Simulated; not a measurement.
# AsIr2, r2SCAN: a self-consistent calculation at fixed positions

Program: an electronic-structure code (development build), plane waves with its own PAW datasets. The cell is a known structure type with other elements put in, then strained and with its atoms displaced. It was generated, and needn't be a real material.

## Input

Lengths are in Å, energies in eV and positions fractional. Keys for the starting density, mixing and convergence are left out.

```yaml
crystal:
  lattice:
    - [-0.007376, 2.912013, 2.893393]
    - [2.899987, -0.007042, 2.893058]
    - [2.882956, 2.894647, 0.00999]
  atoms:
    - { symbol: As, position: [0.938562, 0.983703, 0.036226] }
    - { symbol: Ir, position: [0.284409, 0.276066, 0.229236] }
    - { symbol: Ir, position: [0.696848, 0.867786, 0.732688] }
kpoints:
  mp_grid: { grid: [5, 5, 5], shift: [0.5, 0.0, 0.0] }
magnetization:
  spin_polarized: false
scf:
  occupations: { method: fermi_dirac, width: 0.1194 }
  lower_state_search: "off"
hamiltonian:
  pseudopotentials: { kind: paw }
  xc: r2scan
basis:
  ecutwfc: 500
```

## Result

- Free energy: -28760.7021 eV per cell, -9586.9007 eV per atom (its zero depends on the PAW datasets)
- Energy extrapolated to zero smearing: -28760.6736 eV per cell
- Valence electrons: 49
- k-points at the start of the run: 63
- Spin: not polarised

Electrons near each atom are the smooth valence density's integral over a sphere (radii in Å: As 1.40, Ir 1.40). The spheres may overlap, only waves up to 11 Å⁻¹ are summed, and the values aren't ionic charges.

| Atom | Electrons |
|---|---|
| As 1 | 15.17 |
| Ir 2 | 16.28 |
| Ir 3 | 16.29 |

Long-wave Fourier components of the smooth valence density, as its integral over the cell times exp(-iG·r), in electrons:

| h k l | d, Å | Re | Im |
|---|---|---|---|
| 1 0 0 | 3.354 | 3.86 | 3.68 |
| 0 1 0 | 3.354 | 16.3 | -1.67 |
| 1 1 1 | 3.343 | 9.76 | 2.88 |
| 0 0 1 | 3.328 | 10.6 | -2.36 |
| 1 0 1 | 2.907 | -8.66 | -1.73 |
| 0 1 1 | 2.895 | -7.66 | 4.77 |
| 1 1 0 | 2.888 | -9.06 | 12.0 |
| 1 -1 0 | 2.060 | 15.9 | 6.98 |
| 2 1 1 | 2.053 | 17.1 | 1.94 |
| 1 2 1 | 2.048 | 15.3 | -4.91 |
| 0 1 -1 | 2.045 | 16.5 | -3.79 |
| 1 1 2 | 2.043 | 19.0 | -1.58 |
| 1 0 -1 | 2.041 | 17.3 | 3.50 |
| 2 0 1 | 1.756 | 9.58 | 4.24 |

This state isn't known to be the ground state.
